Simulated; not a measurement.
# O6W2, PBEsol: a self-consistent calculation at fixed positions

Program: an electronic-structure code (development build), plane waves with its own PAW datasets. The cell is strained, with displaced atoms. It was generated, and needn't be a real material.

## Input

Lengths are in Å, energies in eV and positions fractional. Keys for the starting density, mixing and convergence are left out.

```yaml
crystal:
  lattice:
    - [5.59143783, -0.06081703, -0.03537933]
    - [-0.06081703, 5.59048905, -0.0215197]
    - [-0.02383872, -0.01450005, 3.76871481]
  atoms:
    - { symbol: O, position: [0.23985961, 0.25271892, 0.46844395] }
    - { symbol: O, position: [0.74574057, 0.75129373, 0.52973684] }
    - { symbol: W, position: [0.24678568, 0.26361551, 0.92027254] }
    - { symbol: W, position: [0.75590317, 0.75871915, 0.07200929] }
    - { symbol: O, position: [0.00639919, 0.00036875, 0.0065001] }
    - { symbol: O, position: [0.50984297, 0.99548737, 0.00676196] }
    - { symbol: O, position: [0.50957341, 0.49645018, 0.00168347] }
    - { symbol: O, position: [0.99543899, 0.50601045, 0.99366015] }
kpoints:
  mp_grid: { grid: [3, 3, 5], shift: [0.5, 0.5, 0.0] }
magnetization:
  spin_polarized: false
scf:
  occupations: { method: fermi_dirac }
  lower_state_search: "off"
hamiltonian:
  pseudopotentials: { kind: paw }
  xc: pbesol
basis:
  ecutwfc: 420
```

## Result

- Free energy: -23879.0448 eV per cell, -2984.8806 eV per atom (its zero depends on the PAW datasets)
- Energy extrapolated to zero smearing: -23879.0443 eV per cell
- Valence electrons: 64
- k-points at the start of the run: 23
- Spin: not polarised

Electrons near each atom are the smooth valence density's integral over a sphere (radii in Å: O 0.95, W 1.40). The spheres may overlap, only waves up to 11 Å⁻¹ are summed, and the values aren't ionic charges.

| Atom | Electrons |
|---|---|
| O 1 | 5.87 |
| O 2 | 5.86 |
| W 3 | 13.24 |
| W 4 | 13.40 |
| O 5 | 5.69 |
| O 6 | 5.63 |
| O 7 | 5.68 |
| O 8 | 5.66 |

Long-wave Fourier components of the smooth valence density, as its integral over the cell times exp(-iG·r), in electrons:

| h k l | d, Å | Re | Im |
|---|---|---|---|
| 1 0 0 | 5.590 | 0.82 | 0.66 |
| 0 1 0 | 5.589 | -0.37 | 0.29 |
| 1 -1 0 | 3.996 | 28.2 | 1.25 |
| 1 1 0 | 3.910 | -27.8 | 0.90 |
| 0 0 1 | 3.768 | 25.6 | 0.05 |
| 1 0 -1 | 3.143 | -4.90 | 0.52 |
| 0 1 -1 | 3.136 | -5.25 | 1.34 |
| 0 1 1 | 3.113 | 4.90 | -0.63 |
| 1 0 1 | 3.106 | 5.29 | 0.75 |
| 2 0 0 | 2.795 | -4.59 | -1.69 |
| 0 2 0 | 2.795 | -4.46 | 2.20 |
| 1 -1 -1 | 2.747 | 3.33 | -0.16 |
| 1 -1 1 | 2.737 | 2.86 | -0.11 |
| 1 1 -1 | 2.733 | -3.03 | 1.46 |

This state isn't known to be the ground state.
